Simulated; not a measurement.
# YbPt, PBE: a self-consistent calculation at fixed positions

Program: an electronic-structure code (development build), plane waves with its own PAW datasets. The cell is a known structure type with other elements put in, then strained and with its atoms displaced. It was generated, and needn't be a real material.

## Input

Lengths are in Å, energies in eV and positions fractional. Keys for the starting density, mixing and convergence are left out.

```yaml
crystal:
  lattice:
    - [0.052151, 2.688933, 2.603233]
    - [2.705174, 0.077146, 2.578237]
    - [2.731045, 2.689807, 0.051276]
  atoms:
    - { symbol: Yb, position: [0.000537, 0.013297, 0.028198] }
    - { symbol: Pt, position: [0.525003, 0.503884, 0.464713] }
kpoints:
  mp_grid: { grid: [6, 6, 6], shift: [0.5, 0.5, 0.0] }
magnetization:
  spin_polarized: false
scf:
  occupations: { method: fermi_dirac }
  lower_state_search: "off"
hamiltonian:
  pseudopotentials: { kind: paw }
  xc: pbe
basis:
  ecutwfc: 420
```

## Result

- Free energy: -26318.4948 eV per cell, -13159.2474 eV per atom (its zero depends on the PAW datasets)
- Energy extrapolated to zero smearing: -26318.4391 eV per cell
- Valence electrons: 42
- k-points at the start of the run: 108
- Spin: not polarised

Electrons near each atom are the smooth valence density's integral over a sphere (radii in Å: Yb 1.40, Pt 1.40). The spheres may overlap, only waves up to 11 Å⁻¹ are summed, and the values aren't ionic charges.

| Atom | Electrons |
|---|---|
| Yb 1 | 22.63 |
| Pt 2 | 17.38 |

Long-wave Fourier components of the smooth valence density, as the integral over the cell of the density times exp(-iG·r), in electrons:

| h k l | d, Å | Re | Im |
|---|---|---|---|
| 1 1 1 | 3.111 | 4.94 | -4.86 |
| 1 0 0 | 3.033 | 5.66 | 1.68 |
| 0 0 1 | 3.030 | 5.55 | -5.36 |
| 0 1 0 | 2.993 | 5.48 | -1.11 |
| 0 1 1 | 2.691 | 24.4 | -2.02 |
| 1 0 1 | 2.649 | 24.5 | -2.09 |
| 1 1 0 | 2.564 | 23.8 | -2.95 |
| 1 1 2 | 1.916 | 15.9 | -3.27 |
| 2 1 1 | 1.870 | 16.1 | -3.54 |
| 1 2 1 | 1.865 | 15.9 | -3.62 |
| 1 -1 0 | 1.861 | 16.4 | 0.13 |
| 1 0 -1 | 1.848 | 15.7 | -0.17 |
| 0 1 -1 | 1.816 | 15.7 | -0.31 |
| 1 2 2 | 1.635 | 3.87 | -5.55 |

This state isn't known to be the ground state.
